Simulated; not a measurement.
# TiLi2O2, a composed functional: a self-consistent calculation at fixed positions

Program: an electronic-structure code (development build), plane waves with its own PAW datasets. The cell is a known structure type with other elements put in, at an estimated volume. It was generated, and needn't be a real material.

## Input

Lengths are in Å, energies in eV and positions fractional. Keys for the starting density, mixing and convergence are left out.

```yaml
crystal:
  lattice:
    - [0.0, 2.882878, 0.0]
    - [3.882911, 0.0, 0.0]
    - [1.941456, 1.441439, -4.681694]
  atoms:
    - { symbol: Ti, position: [0.0, 0.5, 0.0], spin: 1.0 }
    - { symbol: Li, position: [0.293, 0.793, 0.414] }
    - { symbol: Li, position: [0.707, 0.207, 0.586] }
    - { symbol: O, position: [0.356, 0.356, 0.288] }
    - { symbol: O, position: [0.644, 0.644, 0.712] }
kpoints:
  mp_grid: { grid: [6, 5, 4], shift: [0, 0, 0] }
magnetization:
  spin_polarized: true
scf:
  occupations: { method: fermi_dirac, width: 0.0979 }
hamiltonian:
  pseudopotentials: { kind: paw }
  xc:
    exchange: hjs_pbesol
    correlation: pbesol
    exx: { coeff: 0.179, omega: 0.152 }
basis:
  ecutwfc: 420
```

## Result

- Free energy: -4015.5636 eV per cell, -803.1127 eV per atom (its zero depends on the PAW datasets)
- Energy extrapolated to zero smearing: -4015.5510 eV per cell
- Valence electrons: 30
- k-points at the start of the run: 62
- Spin: collinear
- Total spin moment of the cell: about 0.8 μB

Electrons near each atom are the smooth valence density's integral over a sphere (radii in Å: Ti 1.40, Li 1.40, O 0.95). The spheres may overlap, only waves up to 11 Å⁻¹ are summed, and the values aren't ionic charges. The spin moments are the program's own, from other spheres that don't overlap.

| Atom | Electrons | Spin moment, μB |
|---|---|---|
| Ti 1 | 11.55 | 0.44 |
| Li 2 | 3.54 | 0.00 |
| Li 3 | 3.54 | 0.00 |
| O 4 | 5.78 | -0.01 |
| O 5 | 5.78 | -0.01 |

Long-wave Fourier components of the smooth valence density, as its integral over the cell times exp(-iG·r), in electrons:

| h k l | d, Å | Re | Im |
|---|---|---|---|
| 0 0 1 | 4.682 | 2.92 | 0.00 |
| 0 1 0 | 3.587 | -13.1 | 0.00 |
| 0 1 1 | 3.587 | -13.1 | 0.00 |
| 1 0 0 | 2.755 | 0.63 | 0.00 |
| 1 0 1 | 2.755 | 0.63 | 0.00 |
| 0 1 2 | 2.433 | -1.37 | 0.00 |
| 0 1 -1 | 2.433 | -1.37 | 0.00 |
| 0 0 2 | 2.341 | 0.86 | 0.00 |
| 1 1 1 | 2.315 | -1.68 | 0.00 |
| 1 -1 0 | 2.315 | -1.68 | 0.00 |
| 1 0 2 | 2.118 | 13.5 | 0.00 |
| 1 0 -1 | 2.118 | 13.5 | 0.00 |
| 1 1 0 | 2.075 | -3.89 | 0.00 |
| 1 1 2 | 2.075 | -3.89 | 0.00 |

This state isn't known to be the ground state.
